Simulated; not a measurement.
# HfZr, PBE: a self-consistent calculation at fixed positions

Program: an electronic-structure code (development build), plane waves with its own PAW datasets. The cell is a known structure type with other elements put in, at an estimated volume. It was generated, and needn't be a real material.

## Input

Lengths are in Å, energies in eV and positions fractional. Keys for the starting density, mixing and convergence are left out.

```yaml
crystal:
  lattice:
    - [3.495907, 0.0, 0.0]
    - [0.0, 3.495907, 0.0]
    - [0.0, 0.0, 3.495907]
  atoms:
    - { symbol: Hf, position: [0.5, 0.5, 0.5] }
    - { symbol: Zr, position: [0.0, 0.0, 0.0] }
kpoints:
  mp_grid: { grid: [5, 5, 5], shift: [0.5, 0.5, 0.5] }
magnetization:
  spin_polarized: false
scf:
  occupations: { method: fermi_dirac }
  lower_state_search: "off"
hamiltonian:
  pseudopotentials: { kind: paw }
  xc: pbe
basis:
  ecutwfc: 420
```

## Result

- Free energy: -19904.9521 eV per cell, -9952.4760 eV per atom (its zero depends on the PAW datasets)
- Energy extrapolated to zero smearing: -19904.9070 eV per cell
- Valence electrons: 38
- k-points at the start of the run: 10
- Spin: not polarised

Electrons near each atom are the smooth valence density's integral over a sphere (radii in Å: Hf 1.40, Zr 1.40). The spheres may overlap, only waves up to 11 Å⁻¹ are summed, and the values aren't ionic charges.

| Atom | Electrons |
|---|---|
| Hf 1 | 24.11 |
| Zr 2 | 10.23 |

Long-wave Fourier components of the smooth valence density, as its integral over the cell times exp(-iG·r), in electrons:

| h k l | d, Å | Re | Im |
|---|---|---|---|
| 0 0 1 | 3.496 | -12.1 | 0.00 |
| 0 1 0 | 3.496 | -12.1 | 0.00 |
| 1 0 0 | 3.496 | -12.1 | 0.00 |
| 0 1 1 | 2.472 | 19.6 | 0.00 |
| 0 1 -1 | 2.472 | 19.6 | 0.00 |
| 1 0 1 | 2.472 | 19.6 | 0.00 |
| 1 0 -1 | 2.472 | 19.6 | 0.00 |
| 1 1 0 | 2.472 | 19.6 | 0.00 |
| 1 -1 0 | 2.472 | 19.6 | 0.00 |
| 1 1 1 | 2.018 | -9.04 | 0.00 |
| 1 1 -1 | 2.018 | -9.04 | 0.00 |
| 1 -1 1 | 2.018 | -9.04 | 0.00 |
| 1 -1 -1 | 2.018 | -9.04 | 0.00 |
| 0 0 2 | 1.748 | 12.6 | 0.00 |

This state isn't known to be the ground state.
